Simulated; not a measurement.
# K2TeBr6, PBE: a self-consistent calculation at fixed positions

Program: an electronic-structure code (development build), plane waves with its own PAW datasets. The cell is strained, with displaced atoms. It was generated, and needn't be a real material.

## Input

Lengths are in Å, energies in eV and positions fractional. Keys for the starting density, mixing and convergence are left out.

```yaml
crystal:
  lattice:
    - [-0.11901, 5.182322, 5.524142]
    - [5.372208, 0.021568, 5.383564]
    - [5.395542, 5.065078, -0.001766]
  atoms:
    - { symbol: K, position: [0.256465, 0.252847, 0.238336] }
    - { symbol: K, position: [0.757269, 0.758772, 0.764306] }
    - { symbol: Te, position: [0.973424, 0.996061, 0.996447] }
    - { symbol: Br, position: [0.744909, 0.251309, 0.269154] }
    - { symbol: Br, position: [0.278513, 0.765796, 0.227723] }
    - { symbol: Br, position: [0.234182, 0.754255, 0.741596] }
    - { symbol: Br, position: [0.769542, 0.26783, 0.738363] }
    - { symbol: Br, position: [0.264267, 0.230076, 0.769542] }
    - { symbol: Br, position: [0.73914, 0.74554, 0.241368] }
kpoints:
  mp_grid: { grid: [3, 3, 3], shift: [0.0, 0.5, 0.0] }
magnetization:
  spin_polarized: false
scf:
  occupations: { method: fermi_dirac }
  lower_state_search: "off"
hamiltonian:
  pseudopotentials: { kind: paw }
  xc: pbe
basis:
  ecutwfc: 420
```

## Result

- Free energy: -26762.9033 eV per cell, -2973.6559 eV per atom (its zero depends on the PAW datasets)
- Energy extrapolated to zero smearing: -26762.9031 eV per cell
- Valence electrons: 76
- k-points at the start of the run: 14
- Spin: not polarised

Electrons near each atom are the smooth valence density's integral over a sphere (radii in Å: K 1.40, Te 1.40, Br 1.40). The spheres may overlap, only waves up to 11 Å⁻¹ are summed, and the values aren't ionic charges.

| Atom | Electrons |
|---|---|
| K 1 | 7.77 |
| K 2 | 7.78 |
| Te 3 | 13.93 |
| Br 4 | 6.02 |
| Br 5 | 6.07 |
| Br 6 | 6.04 |
| Br 7 | 6.18 |
| Br 8 | 6.03 |
| Br 9 | 6.06 |

Long-wave Fourier components of the smooth valence density, as its integral over the cell times exp(-iG·r), in electrons:

| h k l | d, Å | Re | Im |
|---|---|---|---|
| 1 0 0 | 6.298 | 12.6 | 2.13 |
| 1 1 1 | 6.119 | 9.18 | 2.59 |
| 0 0 1 | 6.112 | 15.2 | 0.23 |
| 0 1 0 | 6.085 | 14.4 | 0.38 |
| 1 1 0 | 5.452 | 8.97 | 0.71 |
| 0 1 1 | 5.441 | 9.56 | 2.29 |
| 1 0 1 | 5.111 | 8.78 | 3.45 |
| 1 0 -1 | 3.902 | 14.4 | -1.94 |
| 1 2 1 | 3.803 | 14.0 | -1.75 |
| 2 1 1 | 3.778 | 14.1 | 5.40 |
| 1 -1 0 | 3.759 | 14.5 | 0.49 |
| 1 1 2 | 3.693 | 14.0 | 1.89 |
| 0 1 -1 | 3.681 | 14.8 | 0.63 |
| 2 1 0 | 3.321 | 9.92 | 3.73 |

This state isn't known to be the ground state.
